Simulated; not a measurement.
# Cl2Y4, r2SCAN: a self-consistent calculation at fixed positions

Program: an electronic-structure code (development build), plane waves with its own PAW datasets. The cell is a known structure type with other elements put in, then strained and with its atoms displaced. It was generated, and needn't be a real material.

## Input

Lengths are in Å, energies in eV and positions fractional. Keys for the starting density, mixing and convergence are left out.

```yaml
crystal:
  lattice:
    - [-0.031249, 4.747076, 4.758369]
    - [4.741821, -0.078819, 4.80594]
    - [4.692586, 4.745411, -0.029584]
  atoms:
    - { symbol: Cl, position: [0.013385, 0.014133, 0.984874] }
    - { symbol: Cl, position: [0.188281, 0.263459, 0.262741] }
    - { symbol: "Y", position: [0.592983, 0.693547, 0.631276] }
    - { symbol: "Y", position: [0.122813, 0.608222, 0.606141] }
    - { symbol: "Y", position: [0.621653, 0.639139, 0.105292] }
    - { symbol: "Y", position: [0.607416, 0.131396, 0.615105] }
kpoints:
  mp_grid: { grid: [3, 3, 3], shift: [0.0, 0.5, 0.5] }
magnetization:
  spin_polarized: false
scf:
  occupations: { method: fermi_dirac }
  lower_state_search: "off"
hamiltonian:
  pseudopotentials: { kind: paw }
  xc: r2scan
basis:
  ecutwfc: 500
```

## Result

- Free energy: -17604.7232 eV per cell, -2934.1205 eV per atom (its zero depends on the PAW datasets)
- Energy extrapolated to zero smearing: -17604.6062 eV per cell
- Valence electrons: 58
- k-points at the start of the run: 14
- Spin: not polarised

Electrons near each atom are the smooth valence density's integral over a sphere (radii in Å: Cl 1.28, Y 1.40). The spheres may overlap, only waves up to 11 Å⁻¹ are summed, and the values aren't ionic charges.

| Atom | Electrons |
|---|---|
| Cl 1 | 6.08 |
| Cl 2 | 6.09 |
| Y 3 | 8.93 |
| Y 4 | 8.85 |
| Y 5 | 8.87 |
| Y 6 | 8.89 |

Long-wave Fourier components of the smooth valence density, as its integral over the cell times exp(-iG·r), in electrons:

| h k l | d, Å | Re | Im |
|---|---|---|---|
| 0 1 0 | 5.577 | -3.95 | 7.28 |
| 1 0 0 | 5.504 | -5.78 | 4.13 |
| 0 0 1 | 5.500 | -6.73 | 6.64 |
| 1 1 1 | 5.456 | -3.26 | -10.8 |
| 1 1 0 | 4.796 | -3.61 | -2.40 |
| 1 0 1 | 4.785 | 0.56 | -1.54 |
| 0 1 1 | 4.732 | -2.22 | 1.89 |
| 0 1 -1 | 3.415 | 8.60 | -1.37 |
| 1 -1 0 | 3.393 | 7.43 | 5.83 |
| 1 2 1 | 3.375 | 9.88 | 4.83 |
| 1 0 -1 | 3.363 | 8.33 | 4.02 |
| 2 1 1 | 3.361 | 8.05 | 2.64 |
| 1 1 2 | 3.337 | 8.61 | 4.60 |
| 1 -1 1 | 2.910 | 11.5 | -10.6 |

This state isn't known to be the ground state.
